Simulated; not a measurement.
# Fe4Ti4O12, PBE +U: a self-consistent calculation at fixed positions

Program: an electronic-structure code (development build), plane waves with its own PAW datasets. The cell matches entry 9000909 of the Crystallography Open Database, at 1.028 times its volume per atom.

## Input

Lengths are in Å, energies in eV and positions fractional. Keys for the starting density, mixing and convergence are left out.

```yaml
crystal:
  lattice:
    - [0.0, 2.98773563, 9.54449466]
    - [-2.58744812, -1.49385772, 9.54449466]
    - [2.58744812, -1.49385772, 9.54449466]
  atoms:
    - { symbol: Fe, position: [0.178445, 0.178445, 0.178445], spin: 4.0 }
    - { symbol: Fe, position: [0.678445, 0.678445, 0.678445], spin: 4.0 }
    - { symbol: Fe, position: [0.321555, 0.321555, 0.321555], spin: 4.0 }
    - { symbol: Fe, position: [0.821555, 0.821555, 0.821555], spin: 4.0 }
    - { symbol: Ti, position: [0.07361, 0.07361, 0.07361], spin: 1.0 }
    - { symbol: Ti, position: [0.57361, 0.57361, 0.57361], spin: 1.0 }
    - { symbol: Ti, position: [0.42639, 0.42639, 0.42639], spin: 1.0 }
    - { symbol: Ti, position: [0.92639, 0.92639, 0.92639], spin: 1.0 }
    - { symbol: O, position: [0.14747, 0.80329, 0.41668] }
    - { symbol: O, position: [0.64747, 0.30329, 0.91668] }
    - { symbol: O, position: [0.41668, 0.14747, 0.80329] }
    - { symbol: O, position: [0.91668, 0.64747, 0.30329] }
    - { symbol: O, position: [0.30329, 0.91668, 0.64747] }
    - { symbol: O, position: [0.80329, 0.41668, 0.14747] }
    - { symbol: O, position: [0.35253, 0.69671, 0.08332] }
    - { symbol: O, position: [0.85253, 0.19671, 0.58332] }
    - { symbol: O, position: [0.08332, 0.35253, 0.69671] }
    - { symbol: O, position: [0.58332, 0.85253, 0.19671] }
    - { symbol: O, position: [0.19671, 0.58332, 0.85253] }
    - { symbol: O, position: [0.69671, 0.08332, 0.35253] }
kpoints:
  mp_grid: { grid: [4, 4, 4], shift: [0.0, 0.0, 0.0] }
magnetization:
  spin_polarized: true
scf:
  occupations: { method: fermi_dirac }
hamiltonian:
  pseudopotentials: { kind: paw }
  xc: pbe
  hubbard:
    projectors: all-electron-ortho-atomic
    sites:
      - { species: Ti, l: d, u_eff: 1.14 }
      - { species: O, l: p, u_eff: 2.91 }
basis:
  ecutwfc: 420
```

## Result

- Free energy: -34726.1023 eV per cell, -1736.3051 eV per atom (its zero depends on the PAW datasets)
- Energy extrapolated to zero smearing: -34725.9299 eV per cell
- Valence electrons: 184
- k-points at the start of the run: 14
- Spin: collinear
- Total spin moment of the cell: about 16.1 μB

Electrons near each atom are the smooth valence density's integral over a sphere (radii in Å: Fe 1.40, Ti 1.40, O 0.95). The spheres may overlap, only waves up to 11 Å⁻¹ are summed, and the values aren't ionic charges. The spin moments are the program's own, from other spheres that don't overlap.

| Atom | Electrons | Spin moment, μB |
|---|---|---|
| Fe 1 | 15.20 | 3.47 |
| Fe 2 | 15.20 | 3.47 |
| Fe 3 | 15.20 | 3.47 |
| Fe 4 | 15.20 | 3.47 |
| Ti 5 | 11.72 | -0.02 |
| Ti 6 | 11.72 | -0.02 |
| Ti 7 | 11.72 | -0.02 |
| Ti 8 | 11.72 | -0.02 |
| O 9 | 5.76 | 0.09 |
| O 10 | 5.76 | 0.09 |
| O 11 | 5.76 | 0.09 |
| O 12 | 5.76 | 0.09 |
| O 13 | 5.76 | 0.09 |
| O 14 | 5.76 | 0.09 |
| O 15 | 5.76 | 0.09 |
| O 16 | 5.76 | 0.09 |
| O 17 | 5.76 | 0.09 |
| O 18 | 5.76 | 0.09 |
| O 19 | 5.76 | 0.09 |
| O 20 | 5.76 | 0.09 |

Long-wave Fourier components of the smooth valence density, as its integral over the cell times exp(-iG·r), in electrons:

| h k l | d, Å | Re | Im |
|---|---|---|---|
| 2 2 2 | 4.772 | 7.97 | 0.00 |
| 1 0 1 | 4.277 | -6.61 | 0.00 |
| 1 1 0 | 4.277 | -6.61 | 0.00 |
| 0 1 1 | 4.277 | -6.61 | 0.00 |
| 1 1 2 | 3.799 | -26.7 | 0.00 |
| 1 2 1 | 3.799 | -26.7 | 0.00 |
| 2 1 1 | 3.799 | -26.7 | 0.00 |
| 3 2 3 | 2.797 | -57.1 | 0.00 |
| 3 3 2 | 2.797 | -57.1 | 0.00 |
| 2 3 3 | 2.797 | -57.1 | 0.00 |
| 0 1 -1 | 2.587 | 43.1 | 0.00 |
| 1 0 -1 | 2.587 | 43.1 | 0.00 |
| 1 -1 0 | 2.587 | 43.1 | 0.00 |
| 4 3 3 | 2.413 | 3.89 | 0.00 |

This state isn't known to be the ground state.
